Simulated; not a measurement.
# CsRu, r2SCAN +U: a self-consistent calculation at fixed positions

Program: an electronic-structure code (development build), plane waves with its own PAW datasets. The cell is a known structure type with other elements put in, at an estimated volume. It was generated, and needn't be a real material.

## Input

Lengths are in Å, energies in eV and positions fractional. Keys for the starting density, mixing and convergence are left out.

```yaml
crystal:
  lattice:
    - [4.195986, 0.0, 0.0]
    - [0.0, 4.195986, 0.0]
    - [0.0, 0.0, 4.195986]
  atoms:
    - { symbol: Cs, position: [0.5, 0.5, 0.5] }
    - { symbol: Ru, position: [0.0, 0.0, 0.0] }
kpoints:
  mp_grid: { grid: [4, 4, 4], shift: [0.5, 0.5, 0.5] }
magnetization:
  spin_polarized: false
scf:
  occupations: { method: fermi_dirac }
  lower_state_search: "off"
hamiltonian:
  pseudopotentials: { kind: paw }
  xc: r2scan
  hubbard:
    projectors: all-electron-ortho-atomic
    sites: [{ species: Ru, l: d, u_eff: 2.59 }]
basis:
  ecutwfc: 500
```

## Result

- Free energy: -11570.0732 eV per cell, -5785.0366 eV per atom (its zero depends on the PAW datasets)
- Energy extrapolated to zero smearing: -11570.0486 eV per cell
- Valence electrons: 25
- k-points at the start of the run: 4
- Spin: not polarised

Electrons near each atom are the smooth valence density's integral over a sphere (radii in Å: Cs 1.40, Ru 1.40). The spheres may overlap, only waves up to 11 Å⁻¹ are summed, and the values aren't ionic charges.

| Atom | Electrons |
|---|---|
| Cs 1 | 6.70 |
| Ru 2 | 14.71 |

Eigenvalues of the Hubbard occupation matrices (for one spin):

- Ru 2 4d: 0.47 0.47 0.98 0.98 0.98

Long-wave Fourier components of the smooth valence density, as its integral over the cell times exp(-iG·r), in electrons:

| h k l | d, Å | Re | Im |
|---|---|---|---|
| 0 0 1 | 4.196 | 7.34 | 0.00 |
| 0 1 0 | 4.196 | 7.34 | 0.00 |
| 1 0 0 | 4.196 | 7.34 | 0.00 |
| 0 1 1 | 2.967 | 12.5 | 0.00 |
| 0 1 -1 | 2.967 | 12.5 | 0.00 |
| 1 0 1 | 2.967 | 12.5 | 0.00 |
| 1 0 -1 | 2.967 | 12.5 | 0.00 |
| 1 1 0 | 2.967 | 12.5 | 0.00 |
| 1 -1 0 | 2.967 | 12.5 | 0.00 |
| 1 1 1 | 2.423 | 6.12 | 0.00 |
| 1 1 -1 | 2.423 | 6.12 | 0.00 |
| 1 -1 1 | 2.423 | 6.12 | 0.00 |
| 1 -1 -1 | 2.423 | 6.12 | 0.00 |
| 0 0 2 | 2.098 | 7.06 | 0.00 |

A later search on this cell and these settings reached a lower state, so the state above isn't the ground state.
